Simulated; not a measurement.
# Rb2KF6V, PBE: a self-consistent calculation at fixed positions

Program: an electronic-structure code (development build), plane waves with its own PAW datasets. The cell matches entry 1534153 of the Crystallography Open Database, at 1.014 times its volume per atom.

## Input

Lengths are in Å, energies in eV and positions fractional. Keys for the starting density, mixing and convergence are left out.

```yaml
crystal:
  lattice:
    - [0.0, 4.447295, 4.447295]
    - [4.447295, 0.0, 4.447295]
    - [4.447295, 4.447295, 0.0]
  atoms:
    - { symbol: Rb, position: [0.25, 0.25, 0.25] }
    - { symbol: Rb, position: [0.75, 0.75, 0.75] }
    - { symbol: K, position: [0.5, 0.5, 0.5] }
    - { symbol: F, position: [0.78, 0.22, 0.22] }
    - { symbol: F, position: [0.22, 0.78, 0.22] }
    - { symbol: F, position: [0.22, 0.78, 0.78] }
    - { symbol: F, position: [0.78, 0.22, 0.78] }
    - { symbol: F, position: [0.22, 0.22, 0.78] }
    - { symbol: F, position: [0.78, 0.78, 0.22] }
    - { symbol: V, position: [0.0, 0.0, 0.0] }
kpoints:
  mp_grid: { grid: [4, 4, 4], shift: [0.0, 0.0, 0.0] }
magnetization:
  spin_polarized: false
scf:
  occupations: { method: fermi_dirac }
  lower_state_search: "off"
hamiltonian:
  pseudopotentials: { kind: paw }
  xc: pbe
basis:
  ecutwfc: 420
```

## Result

- Free energy: -15846.4251 eV per cell, -1584.6425 eV per atom (its zero depends on the PAW datasets)
- Energy extrapolated to zero smearing: -15846.2365 eV per cell
- Valence electrons: 82
- k-points at the start of the run: 8
- Spin: not polarised

Electrons near each atom are the smooth valence density's integral over a sphere (radii in Å: Rb 1.40, K 1.40, F 0.96, V 1.40). The spheres may overlap, only waves up to 11 Å⁻¹ are summed, and the values aren't ionic charges.

| Atom | Electrons |
|---|---|
| Rb 1 | 7.44 |
| Rb 2 | 7.44 |
| K 3 | 7.95 |
| F 4 | 6.71 |
| F 5 | 6.71 |
| F 6 | 6.71 |
| F 7 | 6.71 |
| F 8 | 6.71 |
| F 9 | 6.71 |
| V 10 | 12.88 |

Long-wave Fourier components of the smooth valence density, as its integral over the cell times exp(-iG·r), in electrons:

| h k l | d, Å | Re | Im |
|---|---|---|---|
| 0 1 0 | 5.135 | 11.0 | 0.00 |
| 1 0 0 | 5.135 | 11.0 | 0.00 |
| 1 1 1 | 5.135 | 11.0 | 0.00 |
| 0 0 1 | 5.135 | 11.0 | 0.00 |
| 0 1 1 | 4.447 | 18.4 | 0.00 |
| 1 0 1 | 4.447 | 18.4 | 0.00 |
| 1 1 0 | 4.447 | 18.4 | 0.00 |
| 1 2 1 | 3.145 | 12.9 | 0.00 |
| 1 -1 0 | 3.145 | 12.9 | 0.00 |
| 2 1 1 | 3.145 | 12.9 | 0.00 |
| 0 1 -1 | 3.145 | 12.9 | 0.00 |
| 1 0 -1 | 3.145 | 12.9 | 0.00 |
| 1 1 2 | 3.145 | 12.9 | 0.00 |
| 0 2 1 | 2.682 | 1.36 | 0.00 |

This state isn't known to be the ground state.
